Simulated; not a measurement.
# Gd2Mo2C3, PBE: a self-consistent calculation at fixed positions

Program: an electronic-structure code (development build), plane waves with its own PAW datasets. The cell matches entry 8102897 of the Crystallography Open Database, at 1.018 times its volume per atom.

## Input

Lengths are in Å, energies in eV and positions fractional. Keys for the starting density, mixing and convergence are left out.

```yaml
crystal:
  lattice:
    - [0.0, 3.378121, 0.0]
    - [5.971452, -1.689061, 0.0]
    - [2.272935, 0.0, -5.326243]
  atoms:
    - { symbol: Gd, position: [0.39147, 0.78294, 0.81937] }
    - { symbol: Gd, position: [0.60853, 0.21706, 0.18063] }
    - { symbol: Mo, position: [0.15766, 0.31532, 0.6741] }
    - { symbol: Mo, position: [0.84234, 0.68468, 0.3259] }
    - { symbol: C, position: [0.2512, 0.5024, 0.268] }
    - { symbol: C, position: [0.7488, 0.4976, 0.732] }
    - { symbol: C, position: [0.0, 0.0, 0.0] }
kpoints:
  mp_grid: { grid: [6, 4, 4], shift: [0.5, 0.0, 0.5] }
magnetization:
  spin_polarized: false
scf:
  occupations: { method: fermi_dirac }
  lower_state_search: "off"
hamiltonian:
  pseudopotentials: { kind: paw }
  xc: pbe
basis:
  ecutwfc: 420
```

## Result

- Free energy: -29317.2974 eV per cell, -4188.1853 eV per atom (its zero depends on the PAW datasets)
- Energy extrapolated to zero smearing: -29316.5317 eV per cell
- Valence electrons: 76
- k-points at the start of the run: 48
- Spin: not polarised

Electrons near each atom are the smooth valence density's integral over a sphere (radii in Å: Gd 1.40, Mo 1.40, C 1.06). The spheres may overlap, only waves up to 11 Å⁻¹ are summed, and the values aren't ionic charges.

| Atom | Electrons |
|---|---|
| Gd 1 | 15.96 |
| Gd 2 | 15.96 |
| Mo 3 | 12.97 |
| Mo 4 | 12.97 |
| C 5 | 3.88 |
| C 6 | 3.88 |
| C 7 | 3.81 |

Long-wave Fourier components of the smooth valence density, as its integral over the cell times exp(-iG·r), in electrons:

| h k l | d, Å | Re | Im |
|---|---|---|---|
| 0 1 0 | 5.492 | -6.53 | 0.00 |
| 0 0 1 | 5.326 | 4.81 | 0.00 |
| 0 1 1 | 4.905 | 3.17 | 0.00 |
| 0 1 -1 | 3.240 | 14.5 | 0.00 |
| 1 -1 0 | 3.229 | -5.67 | 0.00 |
| 1 0 0 | 3.229 | -5.67 | 0.00 |
| 0 2 1 | 2.959 | -19.0 | 0.00 |
| 1 0 1 | 2.914 | 10.0 | 0.00 |
| 1 -1 -1 | 2.914 | 10.0 | 0.00 |
| 0 1 2 | 2.881 | -18.7 | 0.00 |
| 0 2 0 | 2.746 | -20.7 | 0.00 |
| 0 0 2 | 2.663 | -21.8 | 0.00 |
| 1 0 -1 | 2.630 | -23.9 | 0.00 |
| 1 -1 1 | 2.630 | -23.9 | 0.00 |

This state isn't known to be the ground state.
